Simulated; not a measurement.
# Au2Na2Sb2, a composed functional: a self-consistent calculation at fixed positions

Program: an electronic-structure code (development build), plane waves with its own PAW datasets. The cell is a known structure type with other elements put in, at an estimated volume. It was generated, and needn't be a real material.

## Input

Lengths are in Å, energies in eV and positions fractional. Keys for the starting density, mixing and convergence are left out.

```yaml
crystal:
  lattice:
    - [2.247234, 3.892323, 0.0]
    - [-2.247234, 3.892323, 0.0]
    - [0.0, 0.0, 8.365561]
  atoms:
    - { symbol: Au, position: [0.0, 0.0, 0.0] }
    - { symbol: Au, position: [0.0, 0.0, 0.5] }
    - { symbol: Na, position: [0.3333, 0.3334, 0.25] }
    - { symbol: Na, position: [0.6666, 0.6667, 0.75] }
    - { symbol: Sb, position: [0.3333, 0.3334, 0.75] }
    - { symbol: Sb, position: [0.6666, 0.6667, 0.25] }
kpoints:
  mp_grid: { grid: [5, 5, 2], shift: [0.0, 0.0, 0.0] }
magnetization:
  spin_polarized: false
scf:
  occupations: { method: fermi_dirac, width: 0.0108 }
  lower_state_search: "off"
hamiltonian:
  pseudopotentials: { kind: paw }
  xc: { exchange: r2scan, correlation: pbe }
basis:
  ecutwfc: 500
```

## Result

- Free energy: -42294.8965 eV per cell, -7049.1494 eV per atom (its zero depends on the PAW datasets)
- Energy extrapolated to zero smearing: -42294.8956 eV per cell
- Valence electrons: 86
- k-points at the start of the run: 18
- Spin: not polarised

Electrons near each atom are the smooth valence density's integral over a sphere (radii in Å: Au 1.40, Na 1.40, Sb 1.40). The spheres may overlap, only waves up to 11 Å⁻¹ are summed, and the values aren't ionic charges.

| Atom | Electrons |
|---|---|
| Au 1 | 17.62 |
| Au 2 | 17.62 |
| Na 3 | 8.61 |
| Na 4 | 8.61 |
| Sb 5 | 13.03 |
| Sb 6 | 13.03 |

Long-wave Fourier components of the smooth valence density, as its integral over the cell times exp(-iG·r), in electrons:

| h k l | d, Å | Re | Im |
|---|---|---|---|
| 0 0 2 | 4.183 | -7.84 | 0.00 |
| 1 0 0 | 3.892 | 10.4 | -0.01 |
| 0 1 0 | 3.892 | 10.4 | 0.01 |
| 1 1 0 | 3.892 | 10.4 | 0.00 |
| 0 1 1 | 3.529 | 5.11 | 0.00 |
| 0 1 -1 | 3.529 | -5.11 | 0.00 |
| 1 0 1 | 3.529 | 5.11 | 0.00 |
| 1 0 -1 | 3.529 | -5.11 | 0.00 |
| 1 1 1 | 3.529 | -5.11 | 0.00 |
| 1 1 -1 | 3.529 | 5.11 | 0.00 |
| 0 1 2 | 2.849 | 37.3 | 0.00 |
| 0 1 -2 | 2.849 | 37.3 | 0.00 |
| 1 0 2 | 2.849 | 37.3 | 0.00 |
| 1 0 -2 | 2.849 | 37.3 | 0.00 |

This state isn't known to be the ground state.
